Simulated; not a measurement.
# Li2Co2O4, r2SCAN: a self-consistent calculation at fixed positions

Program: an electronic-structure code (development build), plane waves with its own PAW datasets. The cell is strained, with displaced atoms. It was generated, and needn't be a real material.

## Input

Lengths are in Å, energies in eV and positions fractional. Keys for the starting density, mixing and convergence are left out.

```yaml
crystal:
  lattice:
    - [4.199553, 2.449428, 0.00142]
    - [-1.396118, 2.442962, -0.033343]
    - [1.428766, 0.769121, 4.723364]
  atoms:
    - { symbol: Li, position: [0.003138, 0.515344, 0.47622] }
    - { symbol: Li, position: [0.518412, 0.971389, 0.497904] }
    - { symbol: Co, position: [0.003185, 0.014634, 0.031519] }
    - { symbol: Co, position: [0.490878, 0.521801, 0.041575] }
    - { symbol: O, position: [0.260161, 0.567166, 0.778764] }
    - { symbol: O, position: [0.775667, 0.004695, 0.723612] }
    - { symbol: O, position: [0.292677, 0.143294, 0.206737] }
    - { symbol: O, position: [0.70855, 0.455138, 0.219466] }
kpoints:
  mp_grid: { grid: [4, 6, 4], shift: [0.0, 0.0, 0.0] }
magnetization:
  spin_polarized: false
scf:
  occupations: { method: fermi_dirac }
  lower_state_search: "off"
hamiltonian:
  pseudopotentials: { kind: paw }
  xc: r2scan
basis:
  ecutwfc: 500
```

## Result

- Free energy: -12946.2086 eV per cell, -1618.2761 eV per atom (its zero depends on the PAW datasets)
- Energy extrapolated to zero smearing: -12946.1989 eV per cell
- Valence electrons: 64
- k-points at the start of the run: 52
- Spin: not polarised

Electrons near each atom are the smooth valence density's integral over a sphere (radii in Å: Li 1.40, Co 1.39, O 0.95). The spheres may overlap, only waves up to 11 Å⁻¹ are summed, and the values aren't ionic charges.

| Atom | Electrons |
|---|---|
| Li 1 | 3.81 |
| Li 2 | 3.90 |
| Co 3 | 17.30 |
| Co 4 | 19.40 |
| O 5 | 5.70 |
| O 6 | 5.65 |
| O 7 | 6.07 |
| O 8 | 5.95 |

Long-wave Fourier components of the smooth valence density, as its integral over the cell times exp(-iG·r), in electrons:

| h k l | d, Å | Re | Im |
|---|---|---|---|
| 0 0 1 | 4.722 | 26.4 | -6.74 |
| 1 0 0 | 4.597 | -2.20 | -0.88 |
| 1 0 1 | 4.010 | -0.67 | 0.22 |
| 1 0 -1 | 2.861 | -0.30 | -6.09 |
| 0 1 0 | 2.813 | -1.05 | -1.91 |
| 1 0 2 | 2.449 | 3.71 | 1.36 |
| 0 1 -1 | 2.442 | 4.06 | -3.20 |
| 1 1 0 | 2.417 | 19.6 | 0.22 |
| 2 0 1 | 2.396 | 15.1 | -4.76 |
| 0 1 1 | 2.392 | -6.16 | 1.83 |
| 1 -1 0 | 2.383 | 19.8 | 3.71 |
| 0 0 2 | 2.361 | 9.01 | -12.4 |
| 1 -1 1 | 2.309 | 11.5 | -6.46 |
| 2 0 0 | 2.299 | 11.3 | 1.99 |

This state isn't known to be the ground state.
